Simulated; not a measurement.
# O, a composed functional: a self-consistent calculation at fixed positions

Program: an electronic-structure code (development build), plane waves with its own PAW datasets. The system is an isolated atom, molecule or cluster in a periodic box.

## Input

Lengths are in Å, energies in eV and positions fractional. Keys for the starting density, mixing and convergence are left out.

```yaml
crystal:
  lattice:
    - [8.991672, 0.0, 0.0]
    - [0.0, 10.315966, 0.0]
    - [0.0, 0.0, 10.805733]
  atoms:
    - { symbol: O, position: [0.012703, 0.369717, 0.253194] }
kpoints:
  mp_grid: { grid: [1, 1, 1], shift: [0.0, 0.0, 0.0] }
magnetization:
  spin_polarized: false
scf:
  occupations: { method: fermi_dirac }
  lower_state_search: "off"
hamiltonian:
  pseudopotentials: { kind: paw }
  xc:
    exchange: { pbe: { weight: 1.0, kappa: 1.164, mu: 0.2101 } }
    correlation: pbe
basis:
  ecutwfc: 420
```

## Result

- Free energy: -560.8884 eV per cell, -560.8884 eV per atom (its zero depends on the PAW datasets)
- Energy extrapolated to zero smearing: -560.6974 eV per cell
- Valence electrons: 6
- k-points at the start of the run: 1
- Spin: not polarised

Electrons near each atom are the smooth valence density's integral over a sphere (radii in Å: O 0.95). The spheres may overlap, only waves up to 11 Å⁻¹ are summed, and the values aren't ionic charges.

| Atom | Electrons |
|---|---|
| O 1 | 5.00 |

Long-wave Fourier components of the smooth valence density, as its integral over the cell times exp(-iG·r), in electrons:

| h k l | d, Å | Re | Im |
|---|---|---|---|
| 0 0 1 | 10.806 | -0.12 | -5.82 |
| 0 1 0 | 10.316 | -3.96 | -4.24 |
| 1 0 0 | 8.992 | 5.72 | -0.46 |
| 0 1 1 | 7.462 | -4.03 | 3.93 |
| 0 1 -1 | 7.462 | 4.19 | -3.76 |
| 1 0 1 | 6.912 | -0.56 | -5.55 |
| 1 0 -1 | 6.912 | 0.33 | 5.56 |
| 1 1 0 | 6.778 | -4.11 | -3.74 |
| 1 -1 0 | 6.778 | -3.46 | 4.35 |
| 1 1 1 | 5.742 | -3.55 | 4.06 |
| 1 1 -1 | 5.742 | 3.71 | -3.92 |
| 1 -1 1 | 5.742 | 4.29 | 3.28 |
| 1 -1 -1 | 5.742 | -4.15 | -3.45 |
| 0 0 2 | 5.403 | -5.32 | 0.21 |

This state isn't known to be the ground state.
